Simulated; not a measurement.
# NdRh2Ge2Si, a composed functional: a self-consistent calculation at fixed positions

Program: an electronic-structure code (development build), plane waves with its own PAW datasets. The cell is a crystal's, with a point defect. It was generated, and needn't be a real material.

## Input

Lengths are in Å, energies in eV and positions fractional. Keys for the starting density, mixing and convergence are left out.

```yaml
crystal:
  lattice:
    - [-0.079985, 4.306244, -0.052193]
    - [4.584821, -0.079985, -0.052667]
    - [2.318128, 2.178248, -5.528905]
  atoms:
    - { symbol: Nd, position: [0.967077, 0.026044, 0.992219] }
    - { symbol: Rh, position: [0.747226, 0.225345, 0.525287] }
    - { symbol: Rh, position: [0.292099, 0.791538, 0.488671] }
    - { symbol: Ge, position: [0.426494, 0.375925, 0.215743] }
    - { symbol: Ge, position: [0.640036, 0.617819, 0.726602] }
    - { symbol: Si, position: [0.284528, 0.302604, 0.542434] }
kpoints:
  mp_grid: { grid: [5, 4, 4], shift: [0.0, 0.5, 0.0] }
magnetization:
  spin_polarized: false
scf:
  occupations: { method: gaussian, width: 0.0475 }
  lower_state_search: "off"
hamiltonian:
  pseudopotentials: { kind: paw }
  xc: { exchange: { pbe: 0.71, rpw86: 0.29 }, correlation: lyp }
basis:
  ecutwfc: 420
```

## Result

- Free energy: -29411.1214 eV per cell, -4901.8536 eV per atom (its zero depends on the PAW datasets)
- Energy extrapolated to zero smearing: -29411.1063 eV per cell
- Valence electrons: 80
- k-points at the start of the run: 40
- Spin: not polarised

Electrons near each atom are the smooth valence density's integral over a sphere (radii in Å: Nd 1.40, Rh 1.40, Ge 1.40, Si 1.40). The spheres may overlap, only waves up to 11 Å⁻¹ are summed, and the values aren't ionic charges.

| Atom | Electrons |
|---|---|
| Nd 1 | 11.64 |
| Rh 2 | 16.79 |
| Rh 3 | 16.68 |
| Ge 4 | 13.64 |
| Ge 5 | 13.13 |
| Si 6 | 5.75 |

Long-wave Fourier components of the smooth valence density, as its integral over the cell times exp(-iG·r), in electrons:

| h k l | d, Å | Re | Im |
|---|---|---|---|
| 0 0 1 | 5.474 | -20.3 | 2.75 |
| 0 1 1 | 4.263 | -7.97 | -2.18 |
| 0 1 0 | 4.191 | -2.64 | -4.26 |
| 1 0 1 | 4.039 | -4.24 | 4.49 |
| 1 0 0 | 3.972 | -12.6 | 3.83 |
| 1 -1 0 | 3.195 | 4.87 | -0.20 |
| 1 1 1 | 3.081 | 6.25 | 4.15 |
| 0 1 2 | 2.889 | 16.8 | 3.82 |
| 0 1 -1 | 2.821 | 11.7 | -2.41 |
| 1 0 2 | 2.818 | 20.5 | 2.94 |
| 1 -1 1 | 2.761 | 23.0 | 0.29 |
| 1 -1 -1 | 2.758 | 26.7 | 0.10 |
| 1 0 -1 | 2.750 | 20.9 | -2.84 |
| 0 0 2 | 2.737 | 8.40 | -8.06 |

This state isn't known to be the ground state.
